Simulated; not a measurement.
# CrS2Li, r2SCAN0: a self-consistent calculation at fixed positions

Program: an electronic-structure code (development build), plane waves with its own PAW datasets. The cell is strained, with displaced atoms. It was generated, and needn't be a real material.

## Input

Lengths are in Å, energies in eV and positions fractional. Keys for the starting density, mixing and convergence are left out.

```yaml
crystal:
  lattice:
    - [1.671389, 2.908883, 0.006458]
    - [-1.691017, 2.920215, 0.02428]
    - [-0.031044, 0.030912, 5.926345]
  atoms:
    - { symbol: Cr, position: [0.995434, 0.988097, 0.005438], spin: 3.0 }
    - { symbol: S, position: [0.318859, 0.304654, 0.207741], spin: 0.0 }
    - { symbol: S, position: [0.657917, 0.615088, 0.764761], spin: 0.0 }
    - { symbol: Li, position: [0.135851, 0.955569, 0.481981], spin: 0.0 }
kpoints:
  mp_grid: { grid: [4, 4, 2], shift: [0, 0, 0] }
magnetization:
  spin_polarized: true
scf:
  occupations: { method: fermi_dirac }
hamiltonian:
  pseudopotentials: { kind: paw }
  xc: r2scan0
basis:
  ecutwfc: 500
```

## Result

The hybrid ran on the mesh above. Its free energy and density were then corrected to a 6×6×3 mesh, by adding the change that an r2SCAN run showed between the two meshes.

- Free energy: -5402.3326 eV per cell, -1350.5832 eV per atom (its zero depends on the PAW datasets)
- Valence electrons: 29
- k-points at the start of the run: 20
- Spin: collinear
- Total spin moment of the cell: about 3.0 μB

Electrons near each atom are the smooth valence density's integral over a sphere (radii in Å: Cr 1.40, S 1.32, Li 1.40). The spheres may overlap, only waves up to 11 Å⁻¹ are summed, and the values aren't ionic charges. The spin moments are the program's own, from other spheres that don't overlap.

| Atom | Electrons | Spin moment, μB |
|---|---|---|
| Cr 1 | 13.69 | 2.67 |
| S 2 | 5.71 | -0.04 |
| S 3 | 5.56 | -0.04 |
| Li 4 | 3.03 | 0.00 |

Long-wave Fourier components of the smooth valence density, as the integral over the cell of the density times exp(-iG·r), in electrons:

| h k l | d, Å | Re | Im |
|---|---|---|---|
| 0 0 1 | 5.926 | 11.6 | -0.51 |
| 0 0 2 | 2.963 | 6.16 | -1.07 |
| 0 1 0 | 2.921 | 8.12 | 0.45 |
| 1 1 0 | 2.914 | 8.43 | -0.80 |
| 1 0 0 | 2.904 | 7.86 | -1.34 |
| 0 1 1 | 2.635 | 3.31 | -1.61 |
| 1 1 1 | 2.626 | 9.94 | 2.70 |
| 1 0 -1 | 2.612 | 10.6 | 1.95 |
| 0 1 -1 | 2.605 | 9.56 | 1.11 |
| 1 1 -1 | 2.604 | 3.29 | 1.31 |
| 1 0 1 | 2.604 | 3.40 | 0.51 |
| 0 1 2 | 2.095 | 8.66 | 0.95 |
| 1 1 2 | 2.089 | 9.64 | 0.36 |
| 1 0 -2 | 2.078 | 9.00 | -0.80 |

This state isn't known to be the ground state. The atoms' spin moments are those before the correction to the finer mesh. A hybrid can settle in a wrong state on a partly filled d or f shell, so these values are doubtful.
